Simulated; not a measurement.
# CoN2C2S2, PBE +U: a self-consistent calculation at fixed positions

Program: an electronic-structure code (development build), plane waves with its own PAW datasets. The cell is a slab in vacuum. It was generated, and needn't be a real material.

## Input

Lengths are in Å, energies in eV and positions fractional. Keys for the starting density, mixing and convergence are left out.

```yaml
crystal:
  lattice:
    - [9.58711, 0.0, 0.0]
    - [-0.824577, 3.677103, 0.0]
    - [0.0, 0.0, 15.862807]
  atoms:
    - { symbol: Co, position: [0.08109, 0.948292, 0.040842] }
    - { symbol: "N", position: [0.86151, 0.836448, 0.017864] }
    - { symbol: "N", position: [0.296381, 0.056632, 0.062505] }
    - { symbol: C, position: [0.188966, 0.491675, 0.20431] }
    - { symbol: C, position: [0.410804, 0.102165, 0.096017] }
    - { symbol: S, position: [0.039596, 0.418682, 0.151667] }
    - { symbol: S, position: [0.557648, 0.181171, 0.147696] }
kpoints:
  mp_grid: { grid: [2, 5, 1], shift: [0.5, 0.5, 0.0] }
magnetization:
  spin_polarized: false
scf:
  occupations: { method: fermi_dirac }
hamiltonian:
  pseudopotentials: { kind: paw }
  xc: pbe
  hubbard:
    projectors: all-electron-ortho-atomic
    sites: [{ species: Co, l: d, u_eff: 4.46 }]
basis:
  ecutwfc: 420
```

## Result

- Free energy: -8185.2490 eV per cell, -1169.3213 eV per atom (its zero depends on the PAW datasets)
- Energy extrapolated to zero smearing: -8185.1189 eV per cell
- Valence electrons: 47
- k-points at the start of the run: 5
- Spin: not polarised

Electrons near each atom are the smooth valence density's integral over a sphere (radii in Å: Co 1.39, N 1.02, C 1.06, S 1.32). The spheres may overlap, only waves up to 11 Å⁻¹ are summed, and the values aren't ionic charges.

| Atom | Electrons |
|---|---|
| Co 1 | 16.27 |
| N 2 | 4.18 |
| N 3 | 5.26 |
| C 4 | 3.49 |
| C 5 | 4.79 |
| S 6 | 5.58 |
| S 7 | 5.56 |

Eigenvalues of the Hubbard occupation matrices (for one spin):

- Co 1 3d: 0.24 0.87 0.89 0.94 0.97

Long-wave Fourier components of the smooth valence density, as its integral over the cell times exp(-iG·r), in electrons:

| h k l | d, Å | Re | Im |
|---|---|---|---|
| 0 0 1 | 15.863 | 36.8 | -22.0 |
| 1 0 0 | 9.355 | 14.2 | -13.7 |
| 1 0 1 | 8.058 | 5.79 | -13.3 |
| 1 0 -1 | 8.058 | 20.4 | -7.21 |
| 0 0 2 | 7.931 | 17.0 | -27.7 |
| 1 0 2 | 6.050 | 2.44 | -8.65 |
| 1 0 -2 | 6.050 | 20.3 | 0.20 |
| 0 0 3 | 5.288 | 4.96 | -19.9 |
| 2 0 0 | 4.677 | 9.26 | -10.1 |
| 1 0 3 | 4.603 | 3.69 | -6.76 |
| 1 0 -3 | 4.603 | 17.9 | 3.80 |
| 2 0 1 | 4.486 | 1.72 | -11.4 |
| 2 0 -1 | 4.486 | 13.7 | -2.40 |
| 2 0 2 | 4.029 | -2.64 | -8.26 |

This state isn't known to be the ground state.
